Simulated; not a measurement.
# Pt2Si, r2SCAN: a self-consistent calculation at fixed positions

Program: an electronic-structure code (development build), plane waves with its own PAW datasets. The cell is a slab in vacuum. It was generated, and needn't be a real material.

## Input

Lengths are in Å, energies in eV and positions fractional. Keys for the starting density, mixing and convergence are left out.

```yaml
crystal:
  lattice:
    - [3.987409, 0.0, 0.0]
    - [0.026643, -4.140249, 0.0]
    - [0.0, 0.0, 18.43833869]
  atoms:
    - { symbol: Pt, position: [0.869505, 0.363225, 0.46099598] }
    - { symbol: Pt, position: [0.349729, 0.870646, 0.46161391] }
    - { symbol: Si, position: [0.395451, 0.350874, 0.53900402] }
kpoints:
  mp_grid: { grid: [5, 4, 1], shift: [0.5, 0.5, 0.0] }
magnetization:
  spin_polarized: false
scf:
  occupations: { method: fermi_dirac, width: 0.0226 }
  lower_state_search: "off"
hamiltonian:
  pseudopotentials: { kind: paw }
  xc: r2scan
efield:
  axis: 3
  dipole_correction: true
basis:
  ecutwfc: 500
```

## Result

- Free energy: -25710.8721 eV per cell, -8570.2907 eV per atom (its zero depends on the PAW datasets)
- Energy extrapolated to zero smearing: -25710.8666 eV per cell
- Valence electrons: 40
- k-points at the start of the run: 10
- Spin: not polarised

Electrons near each atom are the smooth valence density's integral over a sphere (radii in Å: Pt 1.40, Si 1.40). The spheres may overlap, only waves up to 11 Å⁻¹ are summed, and the values aren't ionic charges.

| Atom | Electrons |
|---|---|
| Pt 1 | 16.91 |
| Pt 2 | 16.85 |
| Si 3 | 3.26 |

Long-wave Fourier components of the smooth valence density, as the integral over the cell of the density times exp(-iG·r), in electrons:

| h k l | d, Å | Re | Im |
|---|---|---|---|
| 0 0 1 | 18.438 | -38.2 | -7.61 |
| 0 0 2 | 9.219 | 33.1 | 14.2 |
| 0 0 3 | 6.146 | -25.8 | -19.1 |
| 0 0 4 | 4.610 | 17.6 | 21.8 |
| 0 1 0 | 4.140 | -0.61 | -1.94 |
| 0 1 1 | 4.040 | 0.78 | 1.46 |
| 0 1 -1 | 4.040 | 0.34 | 2.18 |
| 1 0 0 | 3.987 | -0.13 | -2.10 |
| 1 0 1 | 3.897 | 0.18 | 1.34 |
| 1 0 -1 | 3.897 | 0.03 | 2.67 |
| 0 1 2 | 3.777 | -0.78 | -0.86 |
| 0 1 -2 | 3.777 | -0.04 | -2.13 |
| 0 0 5 | 3.688 | -9.64 | -22.3 |
| 1 0 2 | 3.660 | -0.12 | -0.54 |

This state isn't known to be the ground state.
